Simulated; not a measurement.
# Ca2H2Br2, PBEsol: a self-consistent calculation at fixed positions

Program: an electronic-structure code (development build), plane waves with its own PAW datasets. The cell is a slab in vacuum. It was generated, and needn't be a real material.

## Input

Lengths are in Å, energies in eV and positions fractional. Keys for the starting density, mixing and convergence are left out.

```yaml
crystal:
  lattice:
    - [7.918915, 0.0, 0.0]
    - [0.028026, -3.828465, 0.0]
    - [0.0, 0.0, 19.26400319]
  atoms:
    - { symbol: Ca, position: [0.119746, 0.47178, 0.55870207] }
    - { symbol: Ca, position: [0.874896, 0.064665, 0.46115231] }
    - { symbol: H, position: [0.001586, 0.068021, 0.55876253] }
    - { symbol: H, position: [0.015927, 0.479471, 0.4423031] }
    - { symbol: Br, position: [0.665057, 0.498012, 0.5583589] }
    - { symbol: Br, position: [0.320819, 0.057231, 0.44123747] }
kpoints:
  mp_grid: { grid: [3, 5, 1], shift: [0.0, 0.0, 0.0] }
magnetization:
  spin_polarized: false
scf:
  occupations: { method: fermi_dirac }
  lower_state_search: "off"
hamiltonian:
  pseudopotentials: { kind: paw }
  xc: pbesol
efield:
  axis: 3
  dipole_correction: true
basis:
  ecutwfc: 420
```

## Result

- Free energy: -9095.7677 eV per cell, -1515.9613 eV per atom (its zero depends on the PAW datasets)
- Energy extrapolated to zero smearing: -9095.7675 eV per cell
- Valence electrons: 36
- k-points at the start of the run: 8
- Spin: not polarised

Electrons near each atom are the smooth valence density's integral over a sphere (radii in Å: Ca 1.40, H 0.66, Br 1.40). The spheres may overlap, only waves up to 11 Å⁻¹ are summed, and the values aren't ionic charges.

| Atom | Electrons |
|---|---|
| Ca 1 | 8.46 |
| Ca 2 | 8.44 |
| H 3 | 0.71 |
| H 4 | 0.64 |
| Br 5 | 6.02 |
| Br 6 | 5.99 |

Long-wave Fourier components of the smooth valence density, as the integral over the cell of the density times exp(-iG·r), in electrons:

| h k l | d, Å | Re | Im |
|---|---|---|---|
| 0 0 1 | 19.264 | -33.4 | 1.10 |
| 0 0 2 | 9.632 | 26.2 | -1.81 |
| 1 0 0 | 7.919 | 8.62 | -0.15 |
| 1 0 1 | 7.324 | -8.97 | 0.53 |
| 1 0 -1 | 7.324 | -7.52 | -0.68 |
| 0 0 3 | 6.421 | -16.5 | 1.91 |
| 1 0 2 | 6.117 | 8.02 | -0.33 |
| 1 0 -2 | 6.117 | 6.20 | 1.68 |
| 1 0 3 | 4.988 | -5.67 | -0.42 |
| 1 0 -3 | 4.988 | -5.00 | -2.53 |
| 0 0 4 | 4.816 | 6.51 | -1.33 |
| 1 0 4 | 4.115 | 2.28 | 1.55 |
| 1 0 -4 | 4.115 | 3.95 | 2.95 |
| 2 0 0 | 3.959 | -2.31 | -0.58 |

This state isn't known to be the ground state.
